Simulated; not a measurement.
# LaGe2Rh2, PBE +U: a self-consistent calculation at fixed positions

Program: an electronic-structure code (development build), plane waves with its own PAW datasets. The cell is a known structure type with other elements put in, then strained and with its atoms displaced. It was generated, and needn't be a real material.

## Input

Lengths are in Å, energies in eV and positions fractional. Keys for the starting density, mixing and convergence are left out.

```yaml
crystal:
  lattice:
    - [0.018481, 4.244432, -0.010784]
    - [4.209339, 0.018481, 0.01841]
    - [2.091011, 2.14487, -5.30697]
  atoms:
    - { symbol: La, position: [0.036798, 0.006471, 0.966327] }
    - { symbol: Ge, position: [0.312393, 0.405191, 0.285063] }
    - { symbol: Ge, position: [0.61919, 0.622461, 0.739851] }
    - { symbol: Rh, position: [0.801926, 0.250759, 0.523334], spin: 1.0 }
    - { symbol: Rh, position: [0.263831, 0.761323, 0.491206], spin: 1.0 }
kpoints:
  mp_grid: { grid: [5, 5, 4], shift: [0.0, 0.0, 0.0] }
magnetization:
  spin_polarized: true
  magnetic_field: -15.77
scf:
  occupations: { method: cold, width: 0.0128 }
  lower_state_search: "off"
hamiltonian:
  pseudopotentials: { kind: paw }
  xc: pbe
  hubbard:
    projectors: atomic
    sites: [{ l: d, u_eff: 2.38, site: 3 }, { l: d, u_eff: 2.38, site: 4 }]
basis:
  ecutwfc: 420
```

## Result

- Free energy: -27646.6162 eV per cell, -5529.3232 eV per atom (its zero depends on the PAW datasets)
- Energy extrapolated to zero smearing: -27646.6161 eV per cell
- Valence electrons: 73
- k-points at the start of the run: 51
- Spin: collinear, with every site's spin moment under 0.01 μB

Electrons near each atom are the smooth valence density's integral over a sphere (radii in Å: La 1.40, Ge 1.40, Rh 1.40). The spheres may overlap, only waves up to 11 Å⁻¹ are summed, and the values aren't ionic charges.

| Atom | Electrons |
|---|---|
| La 1 | 8.22 |
| Ge 2 | 13.73 |
| Ge 3 | 13.34 |
| Rh 4 | 16.72 |
| Rh 5 | 16.57 |

Long-wave Fourier components of the smooth valence density, as its integral over the cell times exp(-iG·r), in electrons:

| h k l | d, Å | Re | Im |
|---|---|---|---|
| 0 0 1 | 5.311 | -24.9 | 3.22 |
| 1 0 1 | 3.948 | -15.7 | -0.92 |
| 1 0 0 | 3.934 | -3.60 | -4.67 |
| 0 1 0 | 3.925 | -10.4 | 1.24 |
| 0 1 1 | 3.901 | -3.69 | 2.71 |
| 1 1 1 | 3.002 | 2.89 | 6.84 |
| 1 -1 0 | 2.976 | 0.58 | 8.38 |
| 1 0 2 | 2.726 | 23.3 | -0.40 |
| 0 1 -1 | 2.721 | 14.0 | -0.94 |
| 1 0 -1 | 2.712 | 18.1 | 3.33 |
| 0 1 2 | 2.698 | 15.9 | -2.40 |
| 0 0 2 | 2.655 | 4.40 | 2.31 |
| 1 1 0 | 2.616 | 19.9 | -5.58 |
| 1 1 2 | 2.610 | 16.4 | -5.43 |

This state isn't known to be the ground state.
